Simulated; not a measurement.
# Re4Sb2, r2SCAN: a self-consistent calculation at fixed positions

Program: an electronic-structure code (development build), plane waves with its own PAW datasets. The cell is a known structure type with other elements put in, at an estimated volume. It was generated, and needn't be a real material.

## Input

Lengths are in Å, energies in eV and positions fractional. Keys for the starting density, mixing and convergence are left out.

```yaml
crystal:
  lattice:
    - [0.0, 4.25577798, 0.0]
    - [4.25577798, 0.0, 0.0]
    - [2.12788899, 2.12788899, -7.20080851]
  atoms:
    - { symbol: Re, position: [0.5, 0.0, 0.0] }
    - { symbol: Re, position: [0.0, 0.5, 0.0] }
    - { symbol: Re, position: [0.325, 0.325, 0.35] }
    - { symbol: Re, position: [0.675, 0.675, 0.65] }
    - { symbol: Sb, position: [0.136, 0.136, 0.728] }
    - { symbol: Sb, position: [0.864, 0.864, 0.272] }
kpoints:
  mp_grid: { grid: [5, 5, 3], shift: [0.5, 0.5, 0.5] }
magnetization:
  spin_polarized: false
scf:
  occupations: { method: fermi_dirac, width: 0.0231 }
  lower_state_search: "off"
hamiltonian:
  pseudopotentials: { kind: paw }
  xc: r2scan
basis:
  ecutwfc: 500
```

## Result

- Free energy: -56512.0979 eV per cell, -9418.6830 eV per atom (its zero depends on the PAW datasets)
- Energy extrapolated to zero smearing: -56512.0889 eV per cell
- Valence electrons: 90
- k-points at the start of the run: 24
- Spin: not polarised

Electrons near each atom are the smooth valence density's integral over a sphere (radii in Å: Re 1.40, Sb 1.40). The spheres may overlap, only waves up to 11 Å⁻¹ are summed, and the values aren't ionic charges.

| Atom | Electrons |
|---|---|
| Re 1 | 13.30 |
| Re 2 | 13.30 |
| Re 3 | 13.21 |
| Re 4 | 13.21 |
| Sb 5 | 13.16 |
| Sb 6 | 13.16 |

Long-wave Fourier components of the smooth valence density, as its integral over the cell times exp(-iG·r), in electrons:

| h k l | d, Å | Re | Im |
|---|---|---|---|
| 0 0 1 | 7.201 | 7.33 | 0.00 |
| 0 1 0 | 4.081 | 4.61 | 0.00 |
| 0 1 1 | 4.081 | 4.61 | 0.00 |
| 1 0 0 | 4.081 | 4.61 | 0.00 |
| 1 0 1 | 4.081 | 4.61 | 0.00 |
| 0 0 2 | 3.600 | -5.97 | 0.00 |
| 0 1 2 | 3.184 | 1.64 | 0.00 |
| 0 1 -1 | 3.184 | 1.65 | 0.00 |
| 1 0 2 | 3.184 | 1.64 | 0.00 |
| 1 0 -1 | 3.184 | 1.65 | 0.00 |
| 1 1 1 | 3.009 | 17.8 | 0.00 |
| 1 -1 0 | 3.009 | 17.8 | 0.00 |
| 1 1 0 | 2.777 | -26.0 | 0.00 |
| 1 1 2 | 2.777 | -26.0 | 0.00 |

This state isn't known to be the ground state.
